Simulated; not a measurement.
# Sr2O6FH3, a composed functional: a self-consistent calculation at fixed positions

Program: an electronic-structure code (development build), plane waves with its own PAW datasets. The cell is a known structure type with other elements put in, at an estimated volume. It was generated, and needn't be a real material.

## Input

Lengths are in Å, energies in eV and positions fractional. Keys for the starting density, mixing and convergence are left out.

```yaml
crystal:
  lattice:
    - [3.329458, 5.766789, 0.0]
    - [-3.329458, 5.766789, 0.0]
    - [0.0, 0.0, 3.588254]
  atoms:
    - { symbol: Sr, position: [0.6667, 0.6666, 0.0] }
    - { symbol: Sr, position: [0.3333, 0.3334, 0.0] }
    - { symbol: O, position: [0.0, 0.19, 0.0] }
    - { symbol: O, position: [0.19, 0.81, 0.0] }
    - { symbol: O, position: [0.81, 0.0, 0.0] }
    - { symbol: F, position: [0.0, 0.0, 0.0] }
    - { symbol: O, position: [0.4532, 0.0, 0.5] }
    - { symbol: O, position: [0.0, 0.5468, 0.5] }
    - { symbol: O, position: [0.5468, 0.4532, 0.5] }
    - { symbol: H, position: [0.306194, 0.000237, 0.5] }
    - { symbol: H, position: [0.000237, 0.693569, 0.5] }
    - { symbol: H, position: [0.693569, 0.306194, 0.5] }
kpoints:
  mp_grid: { grid: [3, 3, 5], shift: [0.0, 0.0, 0.0] }
magnetization:
  spin_polarized: false
scf:
  occupations: { method: fermi_dirac }
  lower_state_search: "off"
hamiltonian:
  pseudopotentials: { kind: paw }
  xc:
    exchange: { pbe: { weight: 1.0, kappa: 0.757, mu: 0.1932 } }
    correlation: pbesol
basis:
  ecutwfc: 420
```

## Result

- Free energy: -11311.8194 eV per cell, -942.6516 eV per atom (its zero depends on the PAW datasets)
- Energy extrapolated to zero smearing: -11311.8193 eV per cell
- Valence electrons: 66
- k-points at the start of the run: 15
- Spin: not polarised

Electrons near each atom are the smooth valence density's integral over a sphere (radii in Å: Sr 1.40, O 0.95, F 0.96, H 0.66). The spheres may overlap, only waves up to 11 Å⁻¹ are summed, and the values aren't ionic charges.

| Atom | Electrons |
|---|---|
| Sr 1 | 8.03 |
| Sr 2 | 8.03 |
| O 3 | 5.96 |
| O 4 | 5.96 |
| O 5 | 5.96 |
| F 6 | 7.77 |
| O 7 | 5.81 |
| O 8 | 5.81 |
| O 9 | 5.81 |
| H 10 | 1.04 |
| H 11 | 1.04 |
| H 12 | 1.04 |

Long-wave Fourier components of the smooth valence density, as its integral over the cell times exp(-iG·r), in electrons:

| h k l | d, Å | Re | Im |
|---|---|---|---|
| 0 1 0 | 5.767 | 3.08 | 0.00 |
| 1 0 0 | 5.767 | 3.08 | 0.00 |
| 1 1 0 | 5.767 | 3.08 | 0.00 |
| 0 0 1 | 3.588 | 14.0 | 0.00 |
| 1 -1 0 | 3.329 | 9.45 | -1.52 |
| 1 2 0 | 3.329 | 9.45 | -1.52 |
| 2 1 0 | 3.329 | 9.45 | 1.52 |
| 0 1 1 | 3.047 | 11.9 | 0.00 |
| 0 1 -1 | 3.047 | 11.9 | 0.00 |
| 1 0 1 | 3.047 | 11.9 | 0.00 |
| 1 0 -1 | 3.047 | 11.9 | 0.00 |
| 1 1 1 | 3.047 | 11.9 | 0.00 |
| 1 1 -1 | 3.047 | 11.9 | 0.00 |
| 0 2 0 | 2.883 | 9.75 | 0.00 |

This state isn't known to be the ground state.
